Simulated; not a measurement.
# RuO3Pb, r2SCAN +U with spin-orbit coupling: a self-consistent calculation at fixed positions

Program: an electronic-structure code (development build), plane waves with its own PAW datasets. The cell is a known structure type with other elements put in, at an estimated volume. It was generated, and needn't be a real material.

## Input

Lengths are in Å, energies in eV and positions fractional. Keys for the starting density, mixing and convergence are left out.

```yaml
crystal:
  lattice:
    - [3.98348206, 0.0, 0.0]
    - [0.0, 3.98348206, 0.0]
    - [0.0, 0.0, 3.98348206]
  atoms:
    - { symbol: Ru, position: [0.0, 0.0, 0.0] }
    - { symbol: O, position: [0.5, 0.0, 0.0] }
    - { symbol: O, position: [0.0, 0.5, 0.0] }
    - { symbol: O, position: [0.0, 0.0, 0.5] }
    - { symbol: Pb, position: [0.5, 0.5, 0.5] }
kpoints:
  mp_grid: { grid: [5, 5, 5], shift: [0.5, 0.5, 0.5] }
magnetization:
  noncollinear: true
  spin_orbit: true
scf:
  occupations: { method: fermi_dirac }
hamiltonian:
  pseudopotentials: { kind: paw_fr }
  xc: r2scan
  hubbard:
    projectors: all-electron-ortho-atomic
    sites: [{ species: Ru, l: d, u_eff: 1.14 }]
    double_counting: amf
basis:
  ecutwfc: 500
```

## Result

- Free energy: -19474.8180 eV per cell, -3894.9636 eV per atom (its zero depends on the PAW datasets)
- Energy extrapolated to zero smearing: -19474.7537 eV per cell
- Valence electrons: 48
- k-points at the start of the run: 10
- Spin: spinor wavefunctions, with every site's spin moment under 0.01 μB

Electrons near each atom are the smooth valence density's integral over a sphere (radii in Å: Ru 1.40, O 0.95, Pb 1.40). The spheres may overlap, only waves up to 11 Å⁻¹ are summed, and the values aren't ionic charges.

| Atom | Electrons |
|---|---|
| Ru 1 | 15.65 |
| O 2 | 5.70 |
| O 3 | 5.70 |
| O 4 | 5.70 |
| Pb 5 | 11.74 |

Eigenvalues of the Hubbard occupation matrices (spin and orbital together):

- Ru 1 4d: 0.37 0.37 0.37 0.37 0.76 0.76 0.82 0.82 0.82 0.82

Long-wave Fourier components of the smooth valence density, as the integral over the cell of the density times exp(-iG·r), in electrons:

| h k l | d, Å | Re | Im |
|---|---|---|---|
| 0 0 1 | 3.983 | 7.32 | 0.00 |
| 0 1 0 | 3.983 | 7.32 | 0.00 |
| 1 0 0 | 3.983 | 7.32 | 0.00 |
| 0 1 1 | 2.817 | 11.6 | 0.00 |
| 0 1 -1 | 2.817 | 11.6 | 0.00 |
| 1 0 1 | 2.817 | 11.6 | 0.00 |
| 1 0 -1 | 2.817 | 11.6 | 0.00 |
| 1 1 0 | 2.817 | 11.6 | 0.00 |
| 1 -1 0 | 2.817 | 11.6 | 0.00 |
| 1 1 1 | 2.300 | -9.02 | 0.00 |
| 1 1 -1 | 2.300 | -9.02 | 0.00 |
| 1 -1 1 | 2.300 | -9.02 | 0.00 |
| 1 -1 -1 | 2.300 | -9.02 | 0.00 |
| 0 0 2 | 1.992 | 18.9 | 0.00 |

A later search on this cell and these settings reached a lower state, so the state above isn't the ground state.
